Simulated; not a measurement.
# Hf4P4, r2SCAN0: a self-consistent calculation at fixed positions

Program: an electronic-structure code (development build), plane waves with its own PAW datasets. The cell is a known structure type with other elements put in, at an estimated volume. It was generated, and needn't be a real material.

## Input

Lengths are in Å, energies in eV and positions fractional. Keys for the starting density, mixing and convergence are left out.

```yaml
crystal:
  lattice:
    - [1.87971, 3.255752, 0.0]
    - [-1.87971, 3.255752, 0.0]
    - [0.0, 0.0, 12.716208]
  atoms:
    - { symbol: Hf, position: [0.33333, 0.33334, 0.117] }
    - { symbol: Hf, position: [0.66666, 0.66667, 0.617] }
    - { symbol: Hf, position: [0.33333, 0.33334, 0.383] }
    - { symbol: Hf, position: [0.66667, 0.66667, 0.883] }
    - { symbol: P, position: [0.0, 0.0, 0.0] }
    - { symbol: P, position: [0.0, 0.0, 0.5] }
    - { symbol: P, position: [0.66667, 0.66666, 0.25] }
    - { symbol: P, position: [0.33334, 0.33333, 0.75] }
kpoints:
  mp_grid: { grid: [3, 3, 1], shift: [0, 0, 0] }
magnetization:
  spin_polarized: false
scf:
  occupations: { method: fermi_dirac, width: 0.0539 }
hamiltonian:
  pseudopotentials: { kind: paw }
  xc: r2scan0
basis:
  ecutwfc: 500
```

## Result

The hybrid ran on the mesh above. Its free energy and density were then corrected to a 6×6×2 mesh, by adding the change that an r2SCAN run showed between the two meshes.

- Free energy: -65961.8009 eV per cell, -8245.2251 eV per atom (its zero depends on the PAW datasets)
- Valence electrons: 124
- k-points at the start of the run: 3
- Spin: not polarised

Electrons near each atom are the smooth valence density's integral over a sphere (radii in Å: Hf 1.40, P 1.39). The spheres may overlap, only waves up to 11 Å⁻¹ are summed, and the values aren't ionic charges.

| Atom | Electrons |
|---|---|
| Hf 1 | 23.86 |
| Hf 2 | 23.86 |
| Hf 3 | 23.86 |
| Hf 4 | 23.86 |
| P 5 | 4.96 |
| P 6 | 4.96 |
| P 7 | 4.71 |
| P 8 | 4.71 |

Long-wave Fourier components of the smooth valence density, as its integral over the cell times exp(-iG·r), in electrons:

| h k l | d, Å | Re | Im |
|---|---|---|---|
| 0 0 2 | 6.358 | 9.32 | 0.00 |
| 0 1 0 | 3.256 | -34.3 | 0.00 |
| 1 1 0 | 3.256 | -34.3 | 0.00 |
| 1 0 0 | 3.256 | -34.3 | 0.00 |
| 0 0 4 | 3.179 | -61.9 | 0.00 |
| 0 1 1 | 3.154 | -38.0 | 0.00 |
| 0 1 -1 | 3.154 | 38.0 | 0.00 |
| 1 1 1 | 3.154 | 38.0 | 0.00 |
| 1 1 -1 | 3.154 | -38.0 | 0.00 |
| 1 0 1 | 3.154 | -38.0 | 0.00 |
| 1 0 -1 | 3.154 | 38.0 | 0.00 |
| 0 1 2 | 2.898 | 1.59 | 0.00 |
| 0 1 -2 | 2.898 | 1.59 | 0.00 |
| 1 1 2 | 2.898 | 1.59 | 0.00 |

This state isn't known to be the ground state.
